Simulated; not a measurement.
# O6HSr2Ni, PBE: a self-consistent calculation at fixed positions

Program: an electronic-structure code (development build), plane waves with its own PAW datasets. The cell is a known structure type with other elements put in, then strained and with its atoms displaced. It was generated, and needn't be a real material.

## Input

Lengths are in Å, energies in eV and positions fractional. Keys for the starting density, mixing and convergence are left out.

```yaml
crystal:
  lattice:
    - [-0.09656, 3.9826, 4.020745]
    - [3.916807, -0.025138, 3.949323]
    - [3.94722, 3.941591, -0.055551]
  atoms:
    - { symbol: O, position: [0.763269, 0.245647, 0.261182] }
    - { symbol: O, position: [0.262993, 0.75341, 0.245268] }
    - { symbol: O, position: [0.249824, 0.749429, 0.746084] }
    - { symbol: O, position: [0.743737, 0.259518, 0.755644] }
    - { symbol: O, position: [0.269403, 0.248345, 0.739403] }
    - { symbol: O, position: [0.739885, 0.748354, 0.246536] }
    - { symbol: H, position: [0.00858, 0.987807, 0.002366] }
    - { symbol: Sr, position: [0.224954, 0.264193, 0.241487] }
    - { symbol: Sr, position: [0.757638, 0.748642, 0.760359] }
    - { symbol: Ni, position: [0.489904, 0.534453, 0.482296] }
kpoints:
  mp_grid: { grid: [4, 4, 4], shift: [0.0, 0.5, 0.5] }
magnetization:
  spin_polarized: false
scf:
  occupations: { method: fermi_dirac }
  lower_state_search: "off"
hamiltonian:
  pseudopotentials: { kind: paw }
  xc: pbe
basis:
  ecutwfc: 420
```

## Result

- Free energy: -16343.0120 eV per cell, -1634.3012 eV per atom (its zero depends on the PAW datasets)
- Energy extrapolated to zero smearing: -16342.7817 eV per cell
- Valence electrons: 75
- k-points at the start of the run: 32
- Spin: not polarised

Electrons near each atom are the smooth valence density's integral over a sphere (radii in Å: O 0.95, H 0.66, Sr 1.40, Ni 1.38). The spheres may overlap, only waves up to 11 Å⁻¹ are summed, and the values aren't ionic charges.

| Atom | Electrons |
|---|---|
| O 1 | 5.41 |
| O 2 | 5.48 |
| O 3 | 5.45 |
| O 4 | 5.39 |
| O 5 | 5.41 |
| O 6 | 5.47 |
| H 7 | 0.30 |
| Sr 8 | 7.99 |
| Sr 9 | 7.98 |
| Ni 10 | 18.33 |

Long-wave Fourier components of the smooth valence density, as its integral over the cell times exp(-iG·r), in electrons:

| h k l | d, Å | Re | Im |
|---|---|---|---|
| 1 0 0 | 4.686 | -14.6 | -0.92 |
| 0 0 1 | 4.622 | -14.3 | -1.74 |
| 0 1 0 | 4.577 | -15.2 | 3.41 |
| 1 1 1 | 4.538 | -18.0 | 0.66 |
| 1 1 0 | 4.011 | 13.2 | -3.15 |
| 0 1 1 | 3.978 | 13.3 | -0.77 |
| 1 0 1 | 3.974 | 13.3 | 1.70 |
| 1 0 -1 | 2.871 | 13.6 | 0.52 |
| 1 -1 0 | 2.835 | 12.9 | 4.36 |
| 2 1 1 | 2.828 | 13.3 | 0.81 |
| 0 1 -1 | 2.818 | 12.6 | -3.52 |
| 1 1 2 | 2.789 | 13.2 | 2.68 |
| 1 2 1 | 2.781 | 12.8 | -4.44 |
| 2 1 0 | 2.442 | -11.5 | 0.89 |

This state isn't known to be the ground state.
